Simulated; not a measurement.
# Nb2P2S2, a composed functional: a self-consistent calculation at fixed positions

Program: an electronic-structure code (development build), plane waves with its own PAW datasets. The cell is strained, with displaced atoms. It was generated, and needn't be a real material.

## Input

Lengths are in Å, energies in eV and positions fractional. Keys for the starting density, mixing and convergence are left out.

```yaml
crystal:
  lattice:
    - [0.046468, 0.081847, 4.756539]
    - [3.522666, 0.035077, 0.033811]
    - [1.798703, 5.939129, -2.258471]
  atoms:
    - { symbol: Nb, position: [0.593502, 0.875979, 0.24077] }
    - { symbol: Nb, position: [0.407163, 0.131161, 0.749859] }
    - { symbol: P, position: [0.206148, 0.539332, 0.999052] }
    - { symbol: P, position: [0.739798, 0.496274, 0.990909] }
    - { symbol: S, position: [0.207361, 0.782131, 0.416555] }
    - { symbol: S, position: [0.778303, 0.212636, 0.574035] }
kpoints:
  mp_grid: { grid: [4, 5, 3], shift: [0.0, 0.0, 0.0] }
magnetization:
  spin_polarized: false
scf:
  occupations: { method: fermi_dirac }
  lower_state_search: "off"
hamiltonian:
  pseudopotentials: { kind: paw }
  xc: { exchange: { b88: 0.22, pbe: 0.78 }, correlation: vwn5 }
total_charge: -2
basis:
  ecutwfc: 420
```

## Result

- Free energy: -12563.5405 eV per cell, -2093.9234 eV per atom (its zero depends on the PAW datasets)
- Energy extrapolated to zero smearing: -12563.4840 eV per cell
- Valence electrons: 50
- k-points at the start of the run: 31
- Spin: not polarised

Electrons near each atom are the smooth valence density's integral over a sphere (radii in Å: Nb 1.40, P 1.39, S 1.32). The spheres may overlap, only waves up to 11 Å⁻¹ are summed, and the values aren't ionic charges.

| Atom | Electrons |
|---|---|
| Nb 1 | 11.72 |
| Nb 2 | 11.78 |
| P 3 | 5.07 |
| P 4 | 5.26 |
| S 5 | 5.70 |
| S 6 | 5.72 |

Long-wave Fourier components of the smooth valence density, as its integral over the cell times exp(-iG·r), in electrons:

| h k l | d, Å | Re | Im |
|---|---|---|---|
| 0 0 1 | 5.959 | -0.17 | 0.02 |
| 1 0 0 | 4.468 | -13.4 | 0.23 |
| 1 0 -1 | 4.364 | -7.79 | 0.49 |
| 0 1 1 | 3.395 | 8.71 | 0.54 |
| 0 1 0 | 3.359 | 7.64 | 0.27 |
| 1 0 1 | 3.101 | 3.87 | -0.02 |
| 1 0 -2 | 2.998 | 7.70 | -0.55 |
| 0 0 2 | 2.979 | -6.96 | -0.38 |
| 1 1 0 | 2.856 | -7.59 | 0.62 |
| 1 -1 -1 | 2.805 | -8.57 | -0.07 |
| 0 1 2 | 2.661 | -13.4 | -0.38 |
| 1 1 1 | 2.613 | -6.43 | -0.35 |
| 0 1 -1 | 2.610 | -13.2 | 0.81 |
| 1 -1 0 | 2.542 | -6.23 | -0.31 |

This state isn't known to be the ground state.
